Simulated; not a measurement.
# Ni2Mn6N2, a composed functional: a self-consistent calculation at fixed positions

Program: an electronic-structure code (development build), plane waves with its own PAW datasets. The cell is disordered. It was generated, and needn't be a real material.

## Input

Lengths are in Å, energies in eV and positions fractional. Keys for the starting density, mixing and convergence are left out.

```yaml
crystal:
  lattice:
    - [5.220358, -0.364553, 0.266522]
    - [0.105544, 4.607097, 0.187469]
    - [-0.923774, 0.277598, 5.155719]
  atoms:
    - { symbol: Ni, position: [0.2897, 0.108083, 0.808172] }
    - { symbol: Ni, position: [0.410734, 0.767947, 0.449663] }
    - { symbol: Mn, position: [0.926881, 0.15569, 0.040669] }
    - { symbol: Mn, position: [0.657071, 0.333621, 0.630385] }
    - { symbol: Mn, position: [0.073658, 0.391057, 0.446901] }
    - { symbol: Mn, position: [0.622773, 0.757263, 0.888551] }
    - { symbol: Mn, position: [0.432196, 0.370945, 0.178914] }
    - { symbol: Mn, position: [0.080032, 0.638126, 0.854957] }
    - { symbol: "N", position: [0.897384, 0.734629, 0.217352] }
    - { symbol: "N", position: [0.89694, 0.959072, 0.455516] }
kpoints:
  mp_grid: { grid: [4, 4, 4], shift: [0.5, 0.5, 0.5] }
magnetization:
  spin_polarized: false
scf:
  occupations: { method: fermi_dirac }
  lower_state_search: "off"
hamiltonian:
  pseudopotentials: { kind: paw }
  xc: { exchange: { slater: 0.86, rpw86: 0.14 }, correlation: pbe }
basis:
  ecutwfc: 420
```

## Result

- Free energy: -35230.6335 eV per cell, -3523.0633 eV per atom (its zero depends on the PAW datasets)
- Energy extrapolated to zero smearing: -35230.3441 eV per cell
- Valence electrons: 136
- k-points at the start of the run: 32
- Spin: not polarised

Electrons near each atom are the smooth valence density's integral over a sphere (radii in Å: Ni 1.38, Mn 1.40, N 1.02). The spheres may overlap, only waves up to 11 Å⁻¹ are summed, and the values aren't ionic charges.

| Atom | Electrons |
|---|---|
| Ni 1 | 17.86 |
| Ni 2 | 17.48 |
| Mn 3 | 14.68 |
| Mn 4 | 14.55 |
| Mn 5 | 14.81 |
| Mn 6 | 14.71 |
| Mn 7 | 14.49 |
| Mn 8 | 14.52 |
| N 9 | 4.66 |
| N 10 | 4.48 |

Long-wave Fourier components of the smooth valence density, as the integral over the cell of the density times exp(-iG·r), in electrons:

| h k l | d, Å | Re | Im |
|---|---|---|---|
| 1 0 0 | 5.193 | -4.51 | -10.9 |
| 0 0 1 | 5.183 | 2.16 | 13.7 |
| 0 1 0 | 4.591 | -7.74 | -5.33 |
| 1 0 -1 | 3.924 | 7.32 | 6.49 |
| 0 1 1 | 3.589 | 7.67 | 5.82 |
| 1 -1 0 | 3.498 | 1.53 | 8.07 |
| 1 0 1 | 3.457 | 9.24 | 2.79 |
| 1 1 0 | 3.384 | -2.25 | -9.65 |
| 0 1 -1 | 3.302 | 11.7 | -10.4 |
| 1 -1 -1 | 3.123 | 0.14 | 2.05 |
| 1 1 -1 | 2.860 | -15.5 | 19.4 |
| 1 1 1 | 2.808 | 3.25 | -2.70 |
| 1 -1 1 | 2.718 | 36.8 | -14.7 |
| 2 0 0 | 2.596 | 15.0 | 3.83 |

This state isn't known to be the ground state. Spin polarisation was switched off, and a magnetic state may lie much lower.
